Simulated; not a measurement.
# Tm2Si2Hg, PBE: a self-consistent calculation at fixed positions

Program: an electronic-structure code (development build), plane waves with its own PAW datasets. The cell is a known structure type with other elements put in, then strained and with its atoms displaced. It was generated, and needn't be a real material.

## Input

Lengths are in Å, energies in eV and positions fractional. Keys for the starting density, mixing and convergence are left out.

```yaml
crystal:
  lattice:
    - [-0.06773, -0.059104, 4.197433]
    - [4.292141, -2.971365, 2.069302]
    - [4.350198, 2.956987, -2.211771]
  atoms:
    - { symbol: Tm, position: [0.530539, 0.703541, 0.700071] }
    - { symbol: Tm, position: [0.442647, 0.321936, 0.274087] }
    - { symbol: Si, position: [0.762512, 0.652128, 0.316227] }
    - { symbol: Si, position: [0.192098, 0.300849, 0.737777] }
    - { symbol: Hg, position: [0.949662, 0.025129, 0.950069] }
kpoints:
  mp_grid: { grid: [5, 4, 4], shift: [0.5, 0.0, 0.5] }
magnetization:
  spin_polarized: false
scf:
  occupations: { method: fermi_dirac }
  lower_state_search: "off"
hamiltonian:
  pseudopotentials: { kind: paw }
  xc: pbe
basis:
  ecutwfc: 420
```

## Result

- Free energy: -40909.3955 eV per cell, -8181.8791 eV per atom (its zero depends on the PAW datasets)
- Energy extrapolated to zero smearing: -40909.0285 eV per cell
- Valence electrons: 74
- k-points at the start of the run: 40
- Spin: not polarised

Electrons near each atom are the smooth valence density's integral over a sphere (radii in Å: Tm 1.40, Si 1.40, Hg 1.40). The spheres may overlap, only waves up to 11 Å⁻¹ are summed, and the values aren't ionic charges.

| Atom | Electrons |
|---|---|
| Tm 1 | 20.93 |
| Tm 2 | 20.95 |
| Si 3 | 3.50 |
| Si 4 | 3.62 |
| Hg 5 | 18.74 |

Long-wave Fourier components of the smooth valence density, as its integral over the cell times exp(-iG·r), in electrons:

| h k l | d, Å | Re | Im |
|---|---|---|---|
| 0 1 0 | 4.863 | -0.14 | -1.76 |
| 0 0 1 | 4.845 | 5.54 | 4.55 |
| 0 1 1 | 4.319 | -10.9 | 2.32 |
| 1 0 -1 | 3.823 | 28.5 | -1.14 |
| 1 1 0 | 3.726 | 14.4 | 1.29 |
| 1 1 -1 | 3.459 | -18.5 | 1.16 |
| 1 0 0 | 3.367 | -18.5 | 1.69 |
| 0 1 -1 | 2.934 | 39.9 | -11.1 |
| 1 0 -2 | 2.733 | 33.1 | -4.97 |
| 1 -1 -1 | 2.693 | 30.6 | 3.51 |
| 1 2 0 | 2.668 | 38.1 | -1.45 |
| 1 1 1 | 2.620 | 37.1 | 7.34 |
| 0 2 1 | 2.589 | 33.8 | -1.98 |
| 0 1 2 | 2.581 | 30.8 | 6.61 |

This state isn't known to be the ground state.
